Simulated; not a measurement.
# Cr2F4, r2SCAN +U: a self-consistent calculation at fixed positions

Program: an electronic-structure code (development build), plane waves with its own PAW datasets. The cell matches entry 9009095 of the Crystallography Open Database, at 1.007 times its volume per atom.

## Input

Lengths are in Å, energies in eV and positions fractional. Keys for the starting density, mixing and convergence are left out.

```yaml
crystal:
  lattice:
    - [4.7435355, 0.0, 0.0]
    - [0.0, 4.72950137, 0.0]
    - [-0.39774726, 0.0, 3.49095944]
  atoms:
    - { symbol: Cr, position: [0.0, 0.0, 0.0], spin: 3.0 }
    - { symbol: Cr, position: [0.5, 0.5, 0.5], spin: 3.0 }
    - { symbol: F, position: [0.297, 0.297, 0.044] }
    - { symbol: F, position: [0.203, 0.797, 0.456] }
    - { symbol: F, position: [0.703, 0.703, 0.956] }
    - { symbol: F, position: [0.797, 0.203, 0.544] }
kpoints:
  mp_grid: { grid: [4, 4, 5], shift: [0.5, 0.5, 0.5] }
magnetization:
  spin_polarized: true
scf:
  occupations: { method: fermi_dirac }
hamiltonian:
  pseudopotentials: { kind: paw }
  xc: r2scan
  hubbard:
    projectors: all-electron-ortho-atomic
    sites: [{ species: Cr, l: d, u_eff: 2.53 }]
basis:
  ecutwfc: 500
```

## Result

- Free energy: -10007.7657 eV per cell, -1667.9610 eV per atom (its zero depends on the PAW datasets)
- Energy extrapolated to zero smearing: -10007.7657 eV per cell
- Valence electrons: 56
- k-points at the start of the run: 20
- Spin: collinear
- Total spin moment of the cell: about 8.0 μB

Electrons near each atom are the smooth valence density's integral over a sphere (radii in Å: Cr 1.40, F 0.96). The spheres may overlap, only waves up to 11 Å⁻¹ are summed, and the values aren't ionic charges. The spin moments are the program's own, from other spheres that don't overlap.

| Atom | Electrons | Spin moment, μB |
|---|---|---|
| Cr 1 | 13.28 | 3.14 |
| Cr 2 | 13.28 | 3.14 |
| F 3 | 6.78 | 0.02 |
| F 4 | 6.78 | 0.02 |
| F 5 | 6.78 | 0.02 |
| F 6 | 6.78 | 0.02 |

Long-wave Fourier components of the smooth valence density, as its integral over the cell times exp(-iG·r), in electrons:

| h k l | d, Å | Re | Im |
|---|---|---|---|
| 1 1 0 | 3.338 | 21.7 | 0.00 |
| 1 -1 0 | 3.338 | 21.7 | 0.00 |
| 1 0 -1 | 2.971 | 18.1 | 0.00 |
| 0 1 1 | 2.809 | 12.0 | 0.00 |
| 0 1 -1 | 2.809 | 12.0 | 0.00 |
| 1 0 1 | 2.665 | 6.26 | 0.00 |
| 1 1 -1 | 2.516 | -18.8 | 0.00 |
| 1 -1 -1 | 2.516 | 18.8 | 0.00 |
| 0 2 0 | 2.365 | 0.26 | 0.00 |
| 2 0 0 | 2.357 | 0.25 | 0.00 |
| 1 1 1 | 2.322 | -15.0 | 0.00 |
| 1 -1 1 | 2.322 | 15.0 | 0.00 |
| 1 2 0 | 2.114 | 9.15 | 0.00 |
| 1 -2 0 | 2.114 | -9.15 | 0.00 |

This state isn't known to be the ground state.
